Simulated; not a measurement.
# CaCuP2O6, RPBE: a self-consistent calculation at fixed positions

Program: an electronic-structure code (development build), plane waves with its own PAW datasets. The cell is a known structure type with other elements put in, at an estimated volume. It was generated, and needn't be a real material.

## Input

Lengths are in Å, energies in eV and positions fractional. Keys for the starting density, mixing and convergence are left out.

```yaml
crystal:
  lattice:
    - [5.14502647, 0.0, 0.0]
    - [-2.57251374, 4.45572501, 0.0]
    - [-2.57251374, 1.48523829, 5.72394882]
  atoms:
    - { symbol: Ca, position: [0.0, 0.0, 0.0] }
    - { symbol: Cu, position: [0.5, 0.5, 0.5] }
    - { symbol: P, position: [0.24298, 0.75702, 0.72894] }
    - { symbol: P, position: [0.75702, 0.24298, 0.27106] }
    - { symbol: O, position: [0.4909, 0.7199, 0.732] }
    - { symbol: O, position: [0.2801, 0.039, 0.732] }
    - { symbol: O, position: [0.961, 0.5091, 0.732] }
    - { symbol: O, position: [0.5091, 0.2801, 0.268] }
    - { symbol: O, position: [0.7199, 0.961, 0.268] }
    - { symbol: O, position: [0.039, 0.4909, 0.268] }
kpoints:
  mp_grid: { grid: [4, 4, 3], shift: [0.5, 0.5, 0.5] }
magnetization:
  spin_polarized: false
scf:
  occupations: { method: fermi_dirac }
  lower_state_search: "off"
hamiltonian:
  pseudopotentials: { kind: paw }
  xc: rpbe
basis:
  ecutwfc: 420
```

## Result

- Free energy: -13381.9691 eV per cell, -1338.1969 eV per atom (its zero depends on the PAW datasets)
- Energy extrapolated to zero smearing: -13381.9373 eV per cell
- Valence electrons: 75
- k-points at the start of the run: 24
- Spin: not polarised

Electrons near each atom are the smooth valence density's integral over a sphere (radii in Å: Ca 1.40, Cu 1.40, P 1.39, O 0.95). The spheres may overlap, only waves up to 11 Å⁻¹ are summed, and the values aren't ionic charges.

| Atom | Electrons |
|---|---|
| Ca 1 | 8.33 |
| Cu 2 | 18.32 |
| P 3 | 11.25 |
| P 4 | 11.25 |
| O 5 | 6.06 |
| O 6 | 6.06 |
| O 7 | 6.06 |
| O 8 | 6.06 |
| O 9 | 6.06 |
| O 10 | 6.06 |

Long-wave Fourier components of the smooth valence density, as its integral over the cell times exp(-iG·r), in electrons:

| h k l | d, Å | Re | Im |
|---|---|---|---|
| 0 0 1 | 5.724 | -14.2 | 0.00 |
| 1 -1 -1 | 4.313 | -11.5 | 0.00 |
| 0 1 0 | 4.313 | -11.5 | 0.00 |
| 1 0 0 | 4.313 | -11.5 | 0.00 |
| 0 1 1 | 3.955 | 9.96 | 0.00 |
| 1 -1 0 | 3.955 | 9.96 | 0.00 |
| 1 0 -1 | 3.955 | 9.96 | 0.00 |
| 0 1 -1 | 3.091 | 31.4 | 0.00 |
| 1 0 1 | 3.091 | 31.4 | 0.00 |
| 1 -1 -2 | 3.091 | 31.4 | 0.00 |
| 0 0 2 | 2.862 | -8.85 | 0.00 |
| 0 1 2 | 2.720 | -5.06 | 0.00 |
| 1 0 -2 | 2.720 | -5.06 | 0.00 |
| 1 -1 1 | 2.720 | -5.06 | 0.00 |

This state isn't known to be the ground state.
